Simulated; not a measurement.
# Se8Re4, r2SCAN: a self-consistent calculation at fixed positions

Program: an electronic-structure code (development build), plane waves with its own PAW datasets. The cell is strained, with displaced atoms. It was generated, and needn't be a real material.

## Input

Lengths are in Å, energies in eV and positions fractional. Keys for the starting density, mixing and convergence are left out.

```yaml
crystal:
  lattice:
    - [6.723321, 0.029713, -0.012206]
    - [-1.672913, 6.307784, -0.015828]
    - [-0.238884, -3.402557, 5.761308]
  atoms:
    - { symbol: Se, position: [0.687089, 0.458002, 0.091807] }
    - { symbol: Se, position: [0.307202, 0.54221, 0.884851] }
    - { symbol: Se, position: [0.23786, 0.454739, 0.36576] }
    - { symbol: Se, position: [0.769794, 0.516056, 0.632904] }
    - { symbol: Re, position: [0.506478, 0.331135, 0.314174] }
    - { symbol: Re, position: [0.508233, 0.642539, 0.697545] }
    - { symbol: Se, position: [0.22413, 0.959416, 0.359791] }
    - { symbol: Se, position: [0.779931, 0.046628, 0.626416] }
    - { symbol: Re, position: [0.513198, 0.75832, 0.337694] }
    - { symbol: Re, position: [0.499537, 0.30057, 0.733317] }
    - { symbol: Se, position: [0.683813, 0.947591, 0.105481] }
    - { symbol: Se, position: [0.27161, 0.045329, 0.899157] }
kpoints:
  mp_grid: { grid: [3, 4, 3], shift: [0.0, 0.0, 0.0] }
magnetization:
  spin_polarized: false
scf:
  occupations: { method: fermi_dirac, width: 0.0961 }
  lower_state_search: "off"
hamiltonian:
  pseudopotentials: { kind: paw }
  xc: r2scan
basis:
  ecutwfc: 500
```

## Result

- Free energy: -87342.9729 eV per cell, -7278.5811 eV per atom (its zero depends on the PAW datasets)
- Energy extrapolated to zero smearing: -87342.8819 eV per cell
- Valence electrons: 188
- k-points at the start of the run: 19
- Spin: not polarised

Electrons near each atom are the smooth valence density's integral over a sphere (radii in Å: Se 1.40, Re 1.40). The spheres may overlap, only waves up to 11 Å⁻¹ are summed, and the values aren't ionic charges.

| Atom | Electrons |
|---|---|
| Se 1 | 15.70 |
| Se 2 | 16.07 |
| Se 3 | 15.78 |
| Se 4 | 16.01 |
| Re 5 | 14.56 |
| Re 6 | 15.10 |
| Se 7 | 15.02 |
| Se 8 | 15.26 |
| Re 9 | 14.04 |
| Re 10 | 14.52 |
| Se 11 | 15.21 |
| Se 12 | 15.04 |

Long-wave Fourier components of the smooth valence density, as its integral over the cell times exp(-iG·r), in electrons:

| h k l | d, Å | Re | Im |
|---|---|---|---|
| 1 0 0 | 6.387 | -62.1 | 0.78 |
| 0 0 1 | 5.751 | -9.52 | 2.56 |
| 0 1 -1 | 5.640 | -0.41 | 7.38 |
| 0 1 0 | 5.428 | -17.5 | -2.95 |
| 1 -1 0 | 4.965 | 21.2 | -1.28 |
| 1 0 -1 | 4.748 | 5.15 | -2.32 |
| 1 -1 1 | 4.543 | 1.14 | -0.30 |
| 1 1 -1 | 3.970 | -4.07 | -8.65 |
| 1 0 1 | 3.918 | -10.9 | -1.12 |
| 1 1 0 | 3.619 | 17.6 | -2.73 |
| 0 1 -2 | 3.344 | 11.1 | 2.38 |
| 1 -1 -1 | 3.276 | -3.63 | -8.54 |
| 2 -1 0 | 3.224 | -15.4 | -6.50 |
| 0 1 1 | 3.212 | 7.95 | -7.96 |

This state isn't known to be the ground state.
